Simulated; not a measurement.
# CsHgCl3Li2GeAu, r2SCAN: a self-consistent calculation at fixed positions

Program: an electronic-structure code (development build), plane waves with its own PAW datasets. The cell is a stack of two films. It was generated, and needn't be a real material.

## Input

Lengths are in Å, energies in eV and positions fractional. Keys for the starting density, mixing and convergence are left out.

```yaml
crystal:
  lattice:
    - [4.767064, 0.00333, 0.094857]
    - [0.003944, 5.870975, -0.057866]
    - [0.163834, -0.084388, 8.337521]
  atoms:
    - { symbol: Cs, position: [0.354077, 0.67045, 0.469854] }
    - { symbol: Hg, position: [0.852899, 0.096911, 0.161384] }
    - { symbol: Cl, position: [0.392494, 0.118135, 0.199501] }
    - { symbol: Cl, position: [0.852656, 0.567225, 0.132827] }
    - { symbol: Cl, position: [0.819132, 0.077702, 0.538777] }
    - { symbol: Li, position: [0.25129, 0.841771, 0.78366] }
    - { symbol: Li, position: [0.63011, 0.076002, 0.843514] }
    - { symbol: Ge, position: [0.676601, 0.630098, 0.842424] }
    - { symbol: Au, position: [0.194257, 0.334566, 0.852659] }
kpoints:
  mp_grid: { grid: [4, 3, 2], shift: [0.0, 0.0, 0.5] }
magnetization:
  spin_polarized: false
scf:
  occupations: { method: fermi_dirac }
  lower_state_search: "off"
hamiltonian:
  pseudopotentials: { kind: paw }
  xc: r2scan
basis:
  ecutwfc: 500
```

## Result

- Free energy: -40645.7265 eV per cell, -4516.1918 eV per atom (its zero depends on the PAW datasets)
- Energy extrapolated to zero smearing: -40645.6941 eV per cell
- Valence electrons: 89
- k-points at the start of the run: 12
- Spin: not polarised

Electrons near each atom are the smooth valence density's integral over a sphere (radii in Å: Cs 1.40, Hg 1.40, Cl 1.28, Li 1.40, Ge 1.40, Au 1.40). The spheres may overlap, only waves up to 11 Å⁻¹ are summed, and the values aren't ionic charges.

| Atom | Electrons |
|---|---|
| Cs 1 | 6.69 |
| Hg 2 | 18.66 |
| Cl 3 | 6.37 |
| Cl 4 | 6.19 |
| Cl 5 | 6.19 |
| Li 6 | 2.63 |
| Li 7 | 2.72 |
| Ge 8 | 12.63 |
| Au 9 | 17.73 |

Long-wave Fourier components of the smooth valence density, as its integral over the cell times exp(-iG·r), in electrons:

| h k l | d, Å | Re | Im |
|---|---|---|---|
| 0 0 1 | 8.331 | 22.5 | 3.61 |
| 0 1 0 | 5.870 | 2.03 | -13.1 |
| 0 1 -1 | 4.845 | 0.65 | 9.63 |
| 1 0 0 | 4.764 | 6.25 | 9.74 |
| 0 1 1 | 4.754 | -10.3 | -30.2 |
| 1 0 1 | 4.208 | 18.1 | -1.59 |
| 0 0 2 | 4.166 | -13.7 | 5.15 |
| 1 0 -1 | 4.067 | -5.96 | 11.8 |
| 1 1 0 | 3.703 | -3.04 | -1.86 |
| 1 -1 0 | 3.696 | 12.3 | 21.2 |
| 1 -1 1 | 3.434 | 9.50 | 13.3 |
| 0 1 -2 | 3.430 | 2.93 | 27.1 |
| 1 1 1 | 3.407 | -5.89 | -20.5 |
| 0 1 2 | 3.365 | -7.28 | -15.4 |

This state isn't known to be the ground state.
